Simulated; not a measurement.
# Sr2RuO4, a composed functional: a self-consistent calculation at fixed positions

Program: an electronic-structure code (development build), plane waves with its own PAW datasets. The cell matches entry 1542588 of the Crystallography Open Database, at 0.979 times its volume per atom.

## Input

Lengths are in Å, energies in eV and positions fractional. Keys for the starting density, mixing and convergence are left out.

```yaml
crystal:
  lattice:
    - [0.0, 3.843105, 0.0]
    - [3.843105, 0.0, 0.0]
    - [1.921553, 1.921553, -6.305235]
  atoms:
    - { symbol: Sr, position: [0.3538, 0.3538, 0.2924] }
    - { symbol: Sr, position: [0.6462, 0.6462, 0.7076] }
    - { symbol: Ru, position: [0.0, 0.0, 0.0] }
    - { symbol: O, position: [0.5, 0.0, 0.0] }
    - { symbol: O, position: [0.0, 0.5, 0.0] }
    - { symbol: O, position: [0.163, 0.163, 0.674] }
    - { symbol: O, position: [0.837, 0.837, 0.326] }
kpoints:
  mp_grid: { grid: [5, 5, 3], shift: [0.0, 0.0, 0.0] }
magnetization:
  spin_polarized: false
scf:
  occupations: { method: fermi_dirac }
  lower_state_search: "off"
hamiltonian:
  pseudopotentials: { kind: paw }
  xc: { exchange: r2scan, correlation: pbe }
basis:
  ecutwfc: 500
```

## Result

- Free energy: -15280.1847 eV per cell, -2182.8835 eV per atom (its zero depends on the PAW datasets)
- Energy extrapolated to zero smearing: -15280.1194 eV per cell
- Valence electrons: 60
- k-points at the start of the run: 24
- Spin: not polarised

Electrons near each atom are the smooth valence density's integral over a sphere (radii in Å: Sr 1.40, Ru 1.40, O 0.95). The spheres may overlap, only waves up to 11 Å⁻¹ are summed, and the values aren't ionic charges.

| Atom | Electrons |
|---|---|
| Sr 1 | 8.10 |
| Sr 2 | 8.10 |
| Ru 3 | 15.98 |
| O 4 | 5.84 |
| O 5 | 5.84 |
| O 6 | 5.70 |
| O 7 | 5.70 |

Long-wave Fourier components of the smooth valence density, as its integral over the cell times exp(-iG·r), in electrons:

| h k l | d, Å | Re | Im |
|---|---|---|---|
| 0 0 1 | 6.305 | 15.8 | 0.00 |
| 0 1 0 | 3.676 | 9.34 | 0.00 |
| 0 1 1 | 3.676 | 9.34 | 0.00 |
| 1 0 0 | 3.676 | 9.34 | 0.00 |
| 1 0 1 | 3.676 | 9.34 | 0.00 |
| 0 0 2 | 3.153 | 5.15 | 0.00 |
| 0 1 2 | 2.836 | 8.21 | 0.00 |
| 1 0 2 | 2.836 | 8.21 | 0.00 |
| 0 1 -1 | 2.836 | 8.21 | 0.00 |
| 1 0 -1 | 2.836 | 8.21 | 0.00 |
| 1 1 1 | 2.717 | 17.0 | 0.00 |
| 1 -1 0 | 2.717 | 17.0 | 0.00 |
| 1 1 2 | 2.496 | -5.57 | 0.00 |
| 1 1 0 | 2.496 | -5.57 | 0.00 |

This state isn't known to be the ground state.
